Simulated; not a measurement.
# Ni2NdSi2, PBE: a self-consistent calculation at fixed positions

Program: an electronic-structure code (development build), plane waves with its own PAW datasets. The cell matches entry 1537828 of the Crystallography Open Database, at 0.997 times its volume per atom.

## Input

Lengths are in Å, energies in eV and positions fractional. Keys for the starting density, mixing and convergence are left out.

```yaml
crystal:
  lattice:
    - [-2.00886781, 2.00886781, 4.7939118]
    - [2.00886781, -2.00886781, 4.7939118]
    - [2.00886781, 2.00886781, -4.7939118]
  atoms:
    - { symbol: Ni, position: [0.75, 0.25, 0.5] }
    - { symbol: Ni, position: [0.25, 0.75, 0.5] }
    - { symbol: Nd, position: [0.0, 0.0, 0.0] }
    - { symbol: Si, position: [0.371, 0.371, 0.0] }
    - { symbol: Si, position: [0.629, 0.629, 0.0] }
kpoints:
  mp_grid: { grid: [5, 5, 6], shift: [0.0, 0.0, 0.0] }
magnetization:
  spin_polarized: true
scf:
  occupations: { method: fermi_dirac, width: 0.0221 }
hamiltonian:
  pseudopotentials: { kind: paw }
  xc: pbe
basis:
  ecutwfc: 420
```

## Result

- Free energy: -20285.8750 eV per cell, -4057.1750 eV per atom (its zero depends on the PAW datasets)
- Energy extrapolated to zero smearing: -20285.8706 eV per cell
- Valence electrons: 58
- k-points at the start of the run: 48
- Spin: collinear
- Total spin moment of the cell: about 3.3 μB

Electrons near each atom are the smooth valence density's integral over a sphere (radii in Å: Ni 1.38, Nd 1.40, Si 1.40). The spheres may overlap, only waves up to 11 Å⁻¹ are summed, and the values aren't ionic charges. The spin moments are the program's own, from other spheres that don't overlap.

| Atom | Electrons | Spin moment, μB |
|---|---|---|
| Ni 1 | 17.92 | 0.04 |
| Ni 2 | 17.92 | 0.04 |
| Nd 3 | 11.62 | 3.11 |
| Si 4 | 3.70 | 0.00 |
| Si 5 | 3.70 | 0.00 |

Long-wave Fourier components of the smooth valence density, as its integral over the cell times exp(-iG·r), in electrons:

| h k l | d, Å | Re | Im |
|---|---|---|---|
| 1 1 -1 | 4.794 | -22.2 | 0.00 |
| 0 1 0 | 3.705 | 5.84 | 0.00 |
| 0 1 -1 | 3.705 | 5.84 | 0.00 |
| 1 0 0 | 3.705 | 5.84 | 0.00 |
| 1 0 -1 | 3.705 | 5.84 | 0.00 |
| 0 0 1 | 2.841 | -18.7 | 0.00 |
| 1 -1 0 | 2.841 | -18.7 | 0.00 |
| 1 2 -2 | 2.501 | 5.84 | 0.00 |
| 1 2 -1 | 2.501 | 5.84 | 0.00 |
| 2 1 -2 | 2.501 | 5.84 | 0.00 |
| 2 1 -1 | 2.501 | 5.84 | 0.00 |
| 0 2 -1 | 2.444 | 29.0 | 0.00 |
| 1 1 0 | 2.444 | 29.0 | 0.00 |
| 1 1 -2 | 2.444 | 29.0 | 0.00 |

This state isn't known to be the ground state. An open f shell has many self-consistent states, and a run often ends in a higher one.
